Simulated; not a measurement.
# Hg2Rh4O7, a composed functional: a self-consistent calculation at fixed positions

Program: an electronic-structure code (development build), plane waves with its own PAW datasets. The cell is a crystal's, with a point defect. It was generated, and needn't be a real material.

## Input

Lengths are in Å, energies in eV and positions fractional. Keys for the starting density, mixing and convergence are left out.

```yaml
crystal:
  lattice:
    - [-0.005396, 4.545805, 4.592623]
    - [4.581741, -0.006028, 4.593254]
    - [4.524711, 4.489406, 0.051002]
  atoms:
    - { symbol: Hg, position: [0.935174, 0.965053, 0.046187] }
    - { symbol: Hg, position: [0.222496, 0.205604, 0.320609] }
    - { symbol: Rh, position: [0.642267, 0.60661, 0.600684] }
    - { symbol: Rh, position: [0.151269, 0.624572, 0.560587] }
    - { symbol: Rh, position: [0.630651, 0.678705, 0.088834] }
    - { symbol: Rh, position: [0.617637, 0.176029, 0.623819] }
    - { symbol: O, position: [0.435315, 0.359249, 0.352498] }
    - { symbol: O, position: [0.440921, 0.827306, 0.873326] }
    - { symbol: O, position: [0.398995, 0.395764, 0.794092] }
    - { symbol: O, position: [0.827619, 0.38045, 0.43846] }
    - { symbol: O, position: [0.861328, 0.910902, 0.824542] }
    - { symbol: O, position: [0.361734, 0.837644, 0.42147] }
    - { symbol: O, position: [0.884543, 0.840719, 0.43242] }
kpoints:
  mp_grid: { grid: [4, 4, 4], shift: [0.5, 0.0, 0.0] }
magnetization:
  spin_polarized: false
scf:
  occupations: { method: cold, width: 0.0522 }
  lower_state_search: "off"
hamiltonian:
  pseudopotentials: { kind: paw }
  xc: { exchange: r2scan, correlation: pbe }
basis:
  ecutwfc: 500
```

## Result

- Free energy: -57274.5271 eV per cell, -4405.7329 eV per atom (its zero depends on the PAW datasets)
- Energy extrapolated to zero smearing: -57274.5277 eV per cell
- Valence electrons: 150
- k-points at the start of the run: 32
- Spin: not polarised

Electrons near each atom are the smooth valence density's integral over a sphere (radii in Å: Hg 1.40, Rh 1.40, O 0.95). The spheres may overlap, only waves up to 11 Å⁻¹ are summed, and the values aren't ionic charges.

| Atom | Electrons |
|---|---|
| Hg 1 | 18.77 |
| Hg 2 | 18.76 |
| Rh 3 | 16.58 |
| Rh 4 | 16.40 |
| Rh 5 | 16.19 |
| Rh 6 | 16.83 |
| O 7 | 5.60 |
| O 8 | 5.63 |
| O 9 | 5.75 |
| O 10 | 5.89 |
| O 11 | 5.72 |
| O 12 | 5.73 |
| O 13 | 5.73 |

Long-wave Fourier components of the smooth valence density, as its integral over the cell times exp(-iG·r), in electrons:

| h k l | d, Å | Re | Im |
|---|---|---|---|
| 0 1 0 | 5.276 | 1.04 | 12.3 |
| 1 0 0 | 5.275 | -10.6 | 10.8 |
| 1 1 1 | 5.266 | -13.8 | 6.94 |
| 0 0 1 | 5.188 | -24.1 | -0.94 |
| 1 1 0 | 4.567 | 4.86 | 7.77 |
| 0 1 1 | 4.555 | 14.5 | 7.15 |
| 1 0 1 | 4.520 | -6.68 | 0.82 |
| 1 2 1 | 3.244 | 29.3 | 11.3 |
| 1 -1 0 | 3.231 | 31.3 | -0.09 |
| 2 1 1 | 3.231 | 18.8 | 7.67 |
| 1 0 -1 | 3.207 | 19.4 | 21.2 |
| 0 1 -1 | 3.195 | 28.4 | 18.2 |
| 1 1 2 | 3.187 | 19.8 | -12.2 |
| 2 2 1 | 2.764 | 29.1 | -9.74 |

This state isn't known to be the ground state.
